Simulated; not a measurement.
# Lu8K8S16, r2SCAN: a self-consistent calculation at fixed positions

Program: an electronic-structure code (development build), plane waves with its own PAW datasets. The cell is strained, with displaced atoms. It was generated, and needn't be a real material.

## Input

Lengths are in Å, energies in eV and positions fractional. Keys for the starting density, mixing and convergence are left out.

```yaml
crystal:
  lattice:
    - [7.844209, -0.184426, 0.2016]
    - [-2.280239, 5.69906, -7.19443]
    - [1.960803, 7.898404, 7.218179]
  atoms:
    - { symbol: Lu, position: [0.842068, 0.871783, 0.363821] }
    - { symbol: Lu, position: [0.384525, 0.356077, 0.88039] }
    - { symbol: Lu, position: [0.145217, 0.636946, 0.125118] }
    - { symbol: Lu, position: [0.624864, 0.122749, 0.630734] }
    - { symbol: Lu, position: [0.373231, 0.873379, 0.38369] }
    - { symbol: Lu, position: [0.869283, 0.379354, 0.889501] }
    - { symbol: Lu, position: [0.628273, 0.631065, 0.127357] }
    - { symbol: Lu, position: [0.14896, 0.119342, 0.638857] }
    - { symbol: K, position: [0.972432, 0.993141, 0.004923] }
    - { symbol: K, position: [0.500112, 0.49603, 0.499507] }
    - { symbol: K, position: [0.253542, 0.761299, 0.760093] }
    - { symbol: K, position: [0.757481, 0.248354, 0.231195] }
    - { symbol: K, position: [0.518293, 0.024974, 9.5e-05] }
    - { symbol: K, position: [0.002223, 0.509079, 0.495353] }
    - { symbol: K, position: [0.744506, 0.742601, 0.757706] }
    - { symbol: K, position: [0.249916, 0.261107, 0.250321] }
    - { symbol: S, position: [0.573005, 0.830963, 0.506232] }
    - { symbol: S, position: [0.073872, 0.341005, 0.048243] }
    - { symbol: S, position: [0.808221, 0.581773, 0.302692] }
    - { symbol: S, position: [0.332583, 0.079926, 0.790479] }
    - { symbol: S, position: [0.062167, 0.851432, 0.536268] }
    - { symbol: S, position: [0.533667, 0.341525, 0.054162] }
    - { symbol: S, position: [0.31804, 0.604021, 0.283736] }
    - { symbol: S, position: [0.819747, 0.076101, 0.817465] }
    - { symbol: S, position: [0.162466, 0.911722, 0.204922] }
    - { symbol: S, position: [0.677962, 0.425625, 0.706995] }
    - { symbol: S, position: [0.401835, 0.642749, 0.948602] }
    - { symbol: S, position: [0.922094, 0.165034, 0.447148] }
    - { symbol: S, position: [0.672932, 0.911118, 0.216002] }
    - { symbol: S, position: [0.167747, 0.382939, 0.718042] }
    - { symbol: S, position: [0.935327, 0.674252, 0.951326] }
    - { symbol: S, position: [0.430833, 0.158772, 0.471261] }
kpoints:
  mp_grid: { grid: [3, 2, 2], shift: [0.5, 0.5, 0.5] }
magnetization:
  spin_polarized: false
scf:
  occupations: { method: fermi_dirac }
  lower_state_search: "off"
hamiltonian:
  pseudopotentials: { kind: paw }
  xc: r2scan
basis:
  ecutwfc: 500
```

## Result

- Free energy: -144846.4017 eV per cell, -4526.4501 eV per atom (its zero depends on the PAW datasets)
- Energy extrapolated to zero smearing: -144846.4017 eV per cell
- Valence electrons: 368
- k-points at the start of the run: 6
- Spin: not polarised

Electrons near each atom are the smooth valence density's integral over a sphere (radii in Å: Lu 1.40, K 1.40, S 1.32). The spheres may overlap, only waves up to 11 Å⁻¹ are summed, and the values aren't ionic charges.

| Atom | Electrons |
|---|---|
| Lu 1 | 23.09 |
| Lu 2 | 22.95 |
| Lu 3 | 22.93 |
| Lu 4 | 22.78 |
| Lu 5 | 23.00 |
| Lu 6 | 22.75 |
| Lu 7 | 22.80 |
| Lu 8 | 22.95 |
| K 9 | 7.92 |
| K 10 | 7.88 |
| K 11 | 7.89 |
| K 12 | 7.89 |
| K 13 | 7.91 |
| K 14 | 7.87 |
| K 15 | 7.89 |
| K 16 | 7.90 |
| S 17 | 5.65 |
| S 18 | 5.46 |
| S 19 | 5.42 |
| S 20 | 5.58 |
| S 21 | 5.45 |
| S 22 | 5.54 |
| S 23 | 5.55 |
| S 24 | 5.41 |
| S 25 | 5.42 |
| S 26 | 5.41 |
| S 27 | 5.47 |
| S 28 | 5.37 |
| S 29 | 5.59 |
| S 30 | 5.47 |
| S 31 | 5.43 |
| S 32 | 5.49 |

Long-wave Fourier components of the smooth valence density, as its integral over the cell times exp(-iG·r), in electrons:

| h k l | d, Å | Re | Im |
|---|---|---|---|
| 0 0 1 | 10.678 | 6.40 | -2.88 |
| 0 1 0 | 9.074 | 4.29 | 1.43 |
| 1 0 0 | 7.454 | -9.41 | 1.66 |
| 0 1 -1 | 7.147 | -145 | -8.82 |
| 0 1 1 | 6.704 | 5.26 | -1.23 |
| 1 -1 0 | 6.676 | 1.46 | -2.60 |
| 1 0 1 | 6.618 | 10.5 | -0.21 |
| 1 -1 1 | 6.209 | 15.5 | -0.21 |
| 1 0 -1 | 5.707 | -0.28 | 2.04 |
| 0 0 2 | 5.339 | -0.64 | 3.72 |
| 1 -1 -1 | 5.236 | -12.2 | -0.25 |
| 1 1 0 | 5.140 | -4.93 | 3.15 |
| 1 1 1 | 4.766 | 9.84 | 4.01 |
| 0 1 -2 | 4.737 | -3.22 | -1.65 |

This state isn't known to be the ground state.
